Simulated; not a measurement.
# DyO6C3H3, PBE: a self-consistent calculation at fixed positions

Program: an electronic-structure code (development build), plane waves with its own PAW datasets. The cell is disordered. It was generated, and needn't be a real material.

## Input

Lengths are in Å, energies in eV and positions fractional. Keys for the starting density, mixing and convergence are left out.

```yaml
crystal:
  lattice:
    - [4.462525, 0.68119, -0.436413]
    - [0.26151, 5.415515, 0.142333]
    - [-0.282872, 0.701513, 5.422258]
  atoms:
    - { symbol: Dy, position: [0.497374, 0.908657, 0.325015] }
    - { symbol: O, position: [0.83522, 0.059491, 0.736724] }
    - { symbol: O, position: [0.220467, 0.474987, 0.413891] }
    - { symbol: O, position: [0.611253, 0.408658, 0.628987] }
    - { symbol: O, position: [0.108217, 0.449289, 0.013172] }
    - { symbol: O, position: [0.97737, 0.804414, 0.035339] }
    - { symbol: O, position: [0.507287, 0.515853, 0.9795] }
    - { symbol: C, position: [0.936624, 0.232995, 0.417857] }
    - { symbol: C, position: [0.074017, 0.673838, 0.673545] }
    - { symbol: C, position: [0.283079, 0.253283, 0.762873] }
    - { symbol: H, position: [0.574516, 0.419606, 0.290765] }
    - { symbol: H, position: [0.503841, 0.943822, 0.797219] }
    - { symbol: H, position: [0.870151, 0.525006, 0.213281] }
kpoints:
  mp_grid: { grid: [4, 4, 4], shift: [0.0, 0.0, 0.5] }
magnetization:
  spin_polarized: false
scf:
  occupations: { method: fermi_dirac }
  lower_state_search: "off"
hamiltonian:
  pseudopotentials: { kind: paw }
  xc: pbe
basis:
  ecutwfc: 420
```

## Result

- Free energy: -14771.0461 eV per cell, -1136.2343 eV per atom (its zero depends on the PAW datasets)
- Energy extrapolated to zero smearing: -14770.5562 eV per cell
- Valence electrons: 71
- k-points at the start of the run: 32
- Spin: not polarised

Electrons near each atom are the smooth valence density's integral over a sphere (radii in Å: Dy 1.40, O 0.95, C 1.06, H 0.66). The spheres may overlap, only waves up to 11 Å⁻¹ are summed, and the values aren't ionic charges.

| Atom | Electrons |
|---|---|
| Dy 1 | 17.64 |
| O 2 | 5.30 |
| O 3 | 5.39 |
| O 4 | 5.32 |
| O 5 | 5.30 |
| O 6 | 5.33 |
| O 7 | 5.29 |
| C 8 | 3.15 |
| C 9 | 2.99 |
| C 10 | 3.05 |
| H 11 | 0.48 |
| H 12 | 0.47 |
| H 13 | 0.47 |

Long-wave Fourier components of the smooth valence density, as its integral over the cell times exp(-iG·r), in electrons:

| h k l | d, Å | Re | Im |
|---|---|---|---|
| 0 0 1 | 5.341 | -4.05 | -5.53 |
| 0 1 0 | 5.232 | -1.48 | 3.69 |
| 1 0 0 | 4.390 | -7.99 | -1.88 |
| 0 1 1 | 4.130 | 3.70 | -3.33 |
| 1 1 0 | 3.796 | -5.39 | 4.85 |
| 1 0 -1 | 3.696 | 12.9 | -10.7 |
| 0 1 -1 | 3.439 | -15.5 | 9.97 |
| 1 0 1 | 3.151 | 3.63 | 8.11 |
| 1 1 -1 | 3.106 | 11.4 | -8.70 |
| 1 1 1 | 3.082 | -6.22 | 19.6 |
| 1 -1 0 | 3.051 | -5.66 | 10.9 |
| 1 -1 -1 | 2.939 | 1.22 | -16.9 |
| 0 0 2 | 2.670 | -0.87 | 7.67 |
| 0 2 0 | 2.616 | 13.2 | 15.3 |

This state isn't known to be the ground state.
